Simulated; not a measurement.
# YB2Ru3, r2SCAN: a self-consistent calculation at fixed positions

Program: an electronic-structure code (development build), plane waves with its own PAW datasets. The cell is a slab in vacuum. It was generated, and needn't be a real material.

## Input

Lengths are in Å, energies in eV and positions fractional. Keys for the starting density, mixing and convergence are left out.

```yaml
crystal:
  lattice:
    - [9.661335, 0.0, 0.0]
    - [0.068051, -3.103496, 0.0]
    - [0.0, 0.0, 18.44236831]
  atoms:
    - { symbol: "Y", position: [0.1175, 0.992604, 0.46181999] }
    - { symbol: B, position: [0.456749, 0.998581, 0.46355437] }
    - { symbol: B, position: [0.796392, 0.984755, 0.4609847] }
    - { symbol: Ru, position: [0.373708, 0.490068, 0.53756768] }
    - { symbol: Ru, position: [0.625816, 0.491537, 0.46089525] }
    - { symbol: Ru, position: [0.869474, 0.508003, 0.53910475] }
kpoints:
  mp_grid: { grid: [2, 6, 1], shift: [0.0, 0.0, 0.0] }
magnetization:
  spin_polarized: false
scf:
  occupations: { method: fermi_dirac, width: 0.0155 }
  lower_state_search: "off"
hamiltonian:
  pseudopotentials: { kind: paw }
  xc: r2scan
efield:
  axis: 3
  dipole_correction: true
  amplitude: 0.049
basis:
  ecutwfc: 500
```

## Result

- Free energy: -21836.2307 eV per cell, -3639.3718 eV per atom (its zero depends on the PAW datasets)
- Energy extrapolated to zero smearing: -21836.2272 eV per cell
- Valence electrons: 65
- k-points at the start of the run: 8
- Spin: not polarised

Electrons near each atom are the smooth valence density's integral over a sphere (radii in Å: Y 1.40, B 1.15, Ru 1.40). The spheres may overlap, only waves up to 11 Å⁻¹ are summed, and the values aren't ionic charges.

| Atom | Electrons |
|---|---|
| Y 1 | 8.80 |
| B 2 | 2.61 |
| B 3 | 2.60 |
| Ru 4 | 14.92 |
| Ru 5 | 15.03 |
| Ru 6 | 14.92 |

Long-wave Fourier components of the smooth valence density, as the integral over the cell of the density times exp(-iG·r), in electrons:

| h k l | d, Å | Re | Im |
|---|---|---|---|
| 0 0 1 | 18.442 | -62.0 | -0.23 |
| 1 0 0 | 9.659 | -5.59 | 6.39 |
| 0 0 2 | 9.221 | 53.8 | 0.23 |
| 1 0 1 | 8.556 | 6.79 | -4.69 |
| 1 0 -1 | 8.556 | 3.95 | -7.43 |
| 1 0 2 | 6.670 | -7.37 | 2.62 |
| 1 0 -2 | 6.670 | -2.10 | 7.70 |
| 0 0 3 | 6.147 | -42.1 | 0.10 |
| 1 0 3 | 5.186 | 7.27 | -0.50 |
| 1 0 -3 | 5.186 | 0.31 | -7.20 |
| 2 0 0 | 4.830 | -0.47 | 7.54 |
| 2 0 1 | 4.672 | -9.82 | -7.64 |
| 2 0 -1 | 4.672 | 10.7 | -6.92 |
| 0 0 4 | 4.611 | 29.0 | -0.67 |

This state isn't known to be the ground state.
